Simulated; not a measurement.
# O6CoReSr2, PBE: a self-consistent calculation at fixed positions

Program: an electronic-structure code (development build), plane waves with its own PAW datasets. The cell is disordered. It was generated, and needn't be a real material.

## Input

Lengths are in Å, energies in eV and positions fractional. Keys for the starting density, mixing and convergence are left out.

```yaml
crystal:
  lattice:
    - [5.008162, 0.008741, 0.387044]
    - [0.039021, 5.407071, 0.022347]
    - [0.61106, -0.365942, 4.676462]
  atoms:
    - { symbol: O, position: [0.545787, 0.943889, 0.320478] }
    - { symbol: O, position: [0.82444, 0.557058, 0.559866] }
    - { symbol: O, position: [0.415411, 0.600678, 0.12655] }
    - { symbol: O, position: [0.018262, 0.732125, 0.189691] }
    - { symbol: Co, position: [0.777821, 0.788095, 0.919264] }
    - { symbol: Re, position: [0.312106, 0.856671, 0.82644] }
    - { symbol: Sr, position: [0.375461, 0.341611, 0.58082] }
    - { symbol: Sr, position: [0.947894, 0.243101, 0.159075] }
    - { symbol: O, position: [0.150289, 0.708331, 0.465822] }
    - { symbol: O, position: [0.854254, 0.187543, 0.675131] }
kpoints:
  mp_grid: { grid: [4, 4, 4], shift: [0.5, 0.0, 0.0] }
magnetization:
  spin_polarized: true
  magnetic_field: 6.82
scf:
  occupations: { method: fermi_dirac, width: 0.0152 }
hamiltonian:
  pseudopotentials: { kind: paw }
  xc: pbe
basis:
  ecutwfc: 420
```

## Result

- Free energy: -26472.9282 eV per cell, -2647.2928 eV per atom (its zero depends on the PAW datasets)
- Energy extrapolated to zero smearing: -26472.9254 eV per cell
- Valence electrons: 88
- k-points at the start of the run: 32
- Spin: collinear
- Total spin moment of the cell: about 3.5 μB

Electrons near each atom are the smooth valence density's integral over a sphere (radii in Å: O 0.95, Co 1.39, Re 1.40, Sr 1.40). The spheres may overlap, only waves up to 11 Å⁻¹ are summed, and the values aren't ionic charges. The spin moments are the program's own, from other spheres that don't overlap.

| Atom | Electrons | Spin moment, μB |
|---|---|---|
| O 1 | 5.50 | 0.21 |
| O 2 | 5.49 | 0.24 |
| O 3 | 5.52 | 0.16 |
| O 4 | 5.61 | 0.09 |
| Co 5 | 16.77 | 1.66 |
| Re 6 | 13.53 | 0.41 |
| Sr 7 | 8.26 | 0.01 |
| Sr 8 | 8.25 | 0.01 |
| O 9 | 5.53 | 0.09 |
| O 10 | 5.50 | 0.12 |

Long-wave Fourier components of the smooth valence density, as its integral over the cell times exp(-iG·r), in electrons:

| h k l | d, Å | Re | Im |
|---|---|---|---|
| 0 1 0 | 5.391 | 3.21 | 23.0 |
| 1 0 0 | 4.915 | 4.13 | 4.30 |
| 0 0 1 | 4.617 | 6.69 | 6.95 |
| 1 0 1 | 3.776 | -0.10 | 4.40 |
| 1 1 0 | 3.678 | -2.54 | 0.36 |
| 0 1 -1 | 3.646 | 11.3 | 10.6 |
| 1 -1 0 | 3.588 | -2.25 | 3.03 |
| 0 1 1 | 3.382 | 4.91 | 19.0 |
| 1 -1 1 | 3.157 | 15.8 | 11.0 |
| 1 0 -1 | 3.065 | 3.57 | 8.72 |
| 1 1 1 | 3.032 | 1.31 | -4.67 |
| 1 1 -1 | 2.743 | -7.22 | -2.23 |
| 0 2 0 | 2.696 | -20.5 | 5.81 |
| 1 -1 -1 | 2.592 | 6.13 | 1.95 |

This state isn't known to be the ground state.
